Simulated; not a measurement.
# Na2Cr2Se4, PBE: a self-consistent calculation at fixed positions

Program: an electronic-structure code (development build), plane waves with its own PAW datasets. The cell is strained, with displaced atoms. It was generated, and needn't be a real material.

## Input

Lengths are in Å, energies in eV and positions fractional. Keys for the starting density, mixing and convergence are left out.

```yaml
crystal:
  lattice:
    - [5.509673, 3.372493, -0.017905]
    - [-1.736716, 3.199562, -0.035008]
    - [1.852014, 1.060026, 6.598013]
  atoms:
    - { symbol: Na, position: [0.012783, 0.45563, 0.500221] }
    - { symbol: Na, position: [0.474864, 0.019216, 0.5037] }
    - { symbol: Cr, position: [0.963669, 0.040824, 0.014095] }
    - { symbol: Cr, position: [0.47635, 0.492769, 0.055362] }
    - { symbol: Se, position: [0.226509, 0.495938, 0.793861] }
    - { symbol: Se, position: [0.776519, 0.03745, 0.793585] }
    - { symbol: Se, position: [0.248477, 0.958674, 0.222181] }
    - { symbol: Se, position: [0.777027, 0.445257, 0.194115] }
kpoints:
  mp_grid: { grid: [3, 5, 3], shift: [0.0, 0.5, 0.0] }
magnetization:
  spin_polarized: false
scf:
  occupations: { method: fermi_dirac }
  lower_state_search: "off"
hamiltonian:
  pseudopotentials: { kind: paw }
  xc: pbe
basis:
  ecutwfc: 420
```

## Result

- Free energy: -31606.3319 eV per cell, -3950.7915 eV per atom (its zero depends on the PAW datasets)
- Energy extrapolated to zero smearing: -31606.1536 eV per cell
- Valence electrons: 110
- k-points at the start of the run: 23
- Spin: not polarised

Electrons near each atom are the smooth valence density's integral over a sphere (radii in Å: Na 1.40, Cr 1.40, Se 1.40). The spheres may overlap, only waves up to 11 Å⁻¹ are summed, and the values aren't ionic charges.

| Atom | Electrons |
|---|---|
| Na 1 | 8.44 |
| Na 2 | 8.34 |
| Cr 3 | 14.00 |
| Cr 4 | 13.36 |
| Se 5 | 15.05 |
| Se 6 | 15.17 |
| Se 7 | 15.27 |
| Se 8 | 15.54 |

Long-wave Fourier components of the smooth valence density, as the integral over the cell of the density times exp(-iG·r), in electrons:

| h k l | d, Å | Re | Im |
|---|---|---|---|
| 0 0 1 | 6.603 | 23.7 | -5.17 |
| 1 0 0 | 6.143 | 7.00 | -1.28 |
| 1 0 1 | 5.394 | 1.29 | 9.98 |
| 1 0 -1 | 3.938 | 3.22 | 0.49 |
| 0 1 0 | 3.635 | -0.15 | -10.1 |
| 1 0 2 | 3.369 | 0.34 | 7.21 |
| 0 0 2 | 3.301 | -8.36 | -7.81 |
| 0 1 -1 | 3.210 | -3.58 | -3.40 |
| 1 1 0 | 3.207 | 13.4 | -0.50 |
| 2 0 1 | 3.181 | -2.94 | 4.02 |
| 0 1 1 | 3.159 | -0.04 | -0.22 |
| 2 0 0 | 3.071 | -12.0 | 12.0 |
| 1 1 1 | 3.062 | -7.06 | -3.49 |
| 1 -1 0 | 3.055 | -5.13 | 7.65 |

This state isn't known to be the ground state. Spin polarisation was switched off, and a magnetic state may lie much lower.
